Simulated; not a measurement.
# Nb2Ir2, r2SCAN: a self-consistent calculation at fixed positions

Program: an electronic-structure code (development build), plane waves with its own PAW datasets. The cell is a slab in vacuum. It was generated, and needn't be a real material.

## Input

Lengths are in Å, energies in eV and positions fractional. Keys for the starting density, mixing and convergence are left out.

```yaml
crystal:
  lattice:
    - [3.755239, 0.0, 0.0]
    - [0.026734, 3.980712, 0.0]
    - [0.0, 0.0, 19.41528095]
  atoms:
    - { symbol: Nb, position: [0.515787, 0.017504, 0.43779949] }
    - { symbol: Nb, position: [0.588551, 0.47627, 0.56220052] }
    - { symbol: Ir, position: [0.980429, 0.496521, 0.45286496] }
    - { symbol: Ir, position: [0.071343, 0.029336, 0.550835] }
kpoints:
  mp_grid: { grid: [5, 5, 1], shift: [0.0, 0.5, 0.0] }
magnetization:
  spin_polarized: false
scf:
  occupations: { method: fermi_dirac }
  lower_state_search: "off"
hamiltonian:
  pseudopotentials: { kind: paw }
  xc: r2scan
efield:
  axis: 3
  dipole_correction: true
  amplitude: 0.139
basis:
  ecutwfc: 500
```

## Result

- Free energy: -33021.8167 eV per cell, -8255.4542 eV per atom (its zero depends on the PAW datasets)
- Energy extrapolated to zero smearing: -33021.7356 eV per cell
- Valence electrons: 60
- k-points at the start of the run: 13
- Spin: not polarised

Electrons near each atom are the smooth valence density's integral over a sphere (radii in Å: Nb 1.40, Ir 1.40). The spheres may overlap, only waves up to 11 Å⁻¹ are summed, and the values aren't ionic charges.

| Atom | Electrons |
|---|---|
| Nb 1 | 11.15 |
| Nb 2 | 11.25 |
| Ir 3 | 16.09 |
| Ir 4 | 16.07 |

Long-wave Fourier components of the smooth valence density, as its integral over the cell times exp(-iG·r), in electrons:

| h k l | d, Å | Re | Im |
|---|---|---|---|
| 0 0 1 | 19.415 | -55.6 | 0.36 |
| 0 0 2 | 9.708 | 43.4 | -0.59 |
| 0 0 3 | 6.472 | -26.8 | 0.62 |
| 0 0 4 | 4.854 | 9.46 | -0.42 |
| 0 1 0 | 3.981 | -0.17 | -4.84 |
| 0 1 1 | 3.900 | 1.03 | 5.68 |
| 0 1 -1 | 3.900 | -0.53 | 3.29 |
| 0 0 5 | 3.883 | 5.42 | 0.05 |
| 1 0 0 | 3.755 | 7.62 | 1.50 |
| 1 0 1 | 3.687 | -6.75 | -0.95 |
| 1 0 -1 | 3.687 | -8.33 | -1.65 |
| 0 1 2 | 3.683 | -1.86 | -5.98 |
| 0 1 -2 | 3.683 | 0.95 | -1.05 |
| 1 0 2 | 3.502 | 5.78 | 0.17 |

This state isn't known to be the ground state.
